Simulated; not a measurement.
# Mg2Na2Mo2, a composed functional: a self-consistent calculation at fixed positions

Program: an electronic-structure code (development build), plane waves with its own PAW datasets. The cell is a known structure type with other elements put in, at an estimated volume. It was generated, and needn't be a real material.

## Input

Lengths are in Å, energies in eV and positions fractional. Keys for the starting density, mixing and convergence are left out.

```yaml
crystal:
  lattice:
    - [4.24400486, 0.0, 0.0]
    - [0.0, 4.24400486, 0.0]
    - [0.0, 0.0, 6.85067988]
  atoms:
    - { symbol: Mg, position: [0.0, 0.0, 0.0] }
    - { symbol: Mg, position: [0.5, 0.5, 0.0] }
    - { symbol: Na, position: [0.5, 0.0, 0.6539] }
    - { symbol: Na, position: [0.0, 0.5, 0.3461] }
    - { symbol: Mo, position: [0.5, 0.0, 0.2234], spin: 2.0 }
    - { symbol: Mo, position: [0.0, 0.5, 0.7766], spin: -2.0 }
kpoints:
  mp_grid: { grid: [4, 4, 3], shift: [0, 0, 0] }
magnetization:
  spin_polarized: true
scf:
  occupations: { method: fermi_dirac, width: 0.0274 }
hamiltonian:
  pseudopotentials: { kind: paw }
  xc:
    exchange: hjs_pbesol
    correlation: pbesol
    exx: { coeff: 0.242, omega: 0.278 }
basis:
  ecutwfc: 420
```

## Result

- Free energy: -16610.6225 eV per cell, -2768.4371 eV per atom (its zero depends on the PAW datasets)
- Energy extrapolated to zero smearing: -16610.6191 eV per cell
- Valence electrons: 66
- k-points at the start of the run: 12
- Spin: collinear
- Total spin moment of the cell: about -7.5 μB

Electrons near each atom are the smooth valence density's integral over a sphere (radii in Å: Mg 1.40, Na 1.40, Mo 1.40). The spheres may overlap, only waves up to 11 Å⁻¹ are summed, and the values aren't ionic charges. The spin moments are the program's own, from other spheres that don't overlap.

| Atom | Electrons | Spin moment, μB |
|---|---|---|
| Mg 1 | 9.42 | -0.04 |
| Mg 2 | 9.42 | -0.04 |
| Na 3 | 8.43 | -0.03 |
| Na 4 | 8.43 | -0.03 |
| Mo 5 | 12.56 | -2.69 |
| Mo 6 | 12.56 | -2.69 |

Long-wave Fourier components of the smooth valence density, as its integral over the cell times exp(-iG·r), in electrons:

| h k l | d, Å | Re | Im |
|---|---|---|---|
| 0 0 1 | 6.851 | 13.1 | 0.00 |
| 0 1 1 | 3.608 | 0.00 | -6.20 |
| 0 1 -1 | 3.608 | 0.00 | 6.20 |
| 1 0 1 | 3.608 | 0.00 | 6.20 |
| 1 0 -1 | 3.608 | 0.00 | -6.20 |
| 0 0 2 | 3.425 | -6.41 | 0.00 |
| 1 1 0 | 3.001 | -14.4 | 0.00 |
| 1 -1 0 | 3.001 | -14.4 | 0.00 |
| 1 1 1 | 2.749 | 18.4 | 0.00 |
| 1 1 -1 | 2.749 | 18.4 | 0.00 |
| 1 -1 1 | 2.749 | 18.4 | 0.00 |
| 1 -1 -1 | 2.749 | 18.4 | 0.00 |
| 0 1 2 | 2.666 | 0.00 | -16.4 |
| 0 1 -2 | 2.666 | 0.00 | 16.4 |

This state isn't known to be the ground state.
